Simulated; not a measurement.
# Lu4Co8, PBE: a self-consistent calculation at fixed positions

Program: an electronic-structure code (development build), plane waves with its own PAW datasets. The cell is a slab in vacuum. It was generated, and needn't be a real material.

## Input

Lengths are in Å, energies in eV and positions fractional. Keys for the starting density, mixing and convergence are left out.

```yaml
crystal:
  lattice:
    - [5.313969, 0.0, 0.0]
    - [2.610741, -4.356008, 0.0]
    - [0.0, 0.0, 23.75403197]
  atoms:
    - { symbol: Lu, position: [0.178476, 0.228073, 0.41310805] }
    - { symbol: Lu, position: [0.479645, 0.582359, 0.58655985] }
    - { symbol: Lu, position: [0.493847, 0.583387, 0.45988514] }
    - { symbol: Lu, position: [0.793226, 0.940154, 0.64216601] }
    - { symbol: Co, position: [0.614437, 0.723488, 0.36050248] }
    - { symbol: Co, position: [0.001127, 0.11946, 0.53798241] }
    - { symbol: Co, position: [0.673054, 0.217096, 0.35783399] }
    - { symbol: Co, position: [0.977332, 0.579249, 0.53372377] }
    - { symbol: Co, position: [0.781502, 0.92206, 0.44044698] }
    - { symbol: Co, position: [0.12258, 0.269021, 0.63083333] }
    - { symbol: Co, position: [0.207458, 0.622146, 0.36680683] }
    - { symbol: Co, position: [0.542449, 0.000324, 0.52982379] }
kpoints:
  mp_grid: { grid: [4, 4, 1], shift: [0.5, 0.0, 0.0] }
magnetization:
  spin_polarized: false
scf:
  occupations: { method: cold, width: 0.0359 }
  lower_state_search: "off"
hamiltonian:
  pseudopotentials: { kind: paw }
  xc: pbe
efield:
  axis: 3
  dipole_correction: true
basis:
  ecutwfc: 420
```

## Result

- Free energy: -99932.6879 eV per cell, -8327.7240 eV per atom (its zero depends on the PAW datasets)
- Energy extrapolated to zero smearing: -99932.6880 eV per cell
- Valence electrons: 236
- k-points at the start of the run: 8
- Spin: not polarised

Electrons near each atom are the smooth valence density's integral over a sphere (radii in Å: Lu 1.40, Co 1.39). The spheres may overlap, only waves up to 11 Å⁻¹ are summed, and the values aren't ionic charges.

| Atom | Electrons |
|---|---|
| Lu 1 | 23.09 |
| Lu 2 | 22.99 |
| Lu 3 | 23.10 |
| Lu 4 | 22.81 |
| Co 5 | 16.56 |
| Co 6 | 16.62 |
| Co 7 | 16.56 |
| Co 8 | 16.72 |
| Co 9 | 16.69 |
| Co 10 | 16.34 |
| Co 11 | 16.75 |
| Co 12 | 16.77 |

Long-wave Fourier components of the smooth valence density, as the integral over the cell of the density times exp(-iG·r), in electrons:

| h k l | d, Å | Re | Im |
|---|---|---|---|
| 0 0 1 | 23.754 | -192 | -8.74 |
| 0 0 2 | 11.877 | 86.6 | 11.4 |
| 0 0 3 | 7.918 | 15.1 | -5.85 |
| 0 0 4 | 5.939 | -61.4 | -4.50 |
| 0 0 5 | 4.751 | 44.7 | 13.6 |
| 1 0 0 | 4.558 | -12.2 | 16.2 |
| 1 1 0 | 4.515 | -4.33 | 4.90 |
| 1 0 1 | 4.476 | 5.48 | 5.19 |
| 1 0 -1 | 4.476 | 15.9 | -26.3 |
| 1 1 1 | 4.436 | 3.67 | -4.71 |
| 1 1 -1 | 4.436 | 4.19 | 6.04 |
| 0 1 0 | 4.356 | -0.19 | 7.13 |
| 0 1 1 | 4.285 | 4.31 | 5.65 |
| 0 1 -1 | 4.285 | -0.75 | -18.8 |

This state isn't known to be the ground state. Spin polarisation was switched off, and a magnetic state may lie much lower.
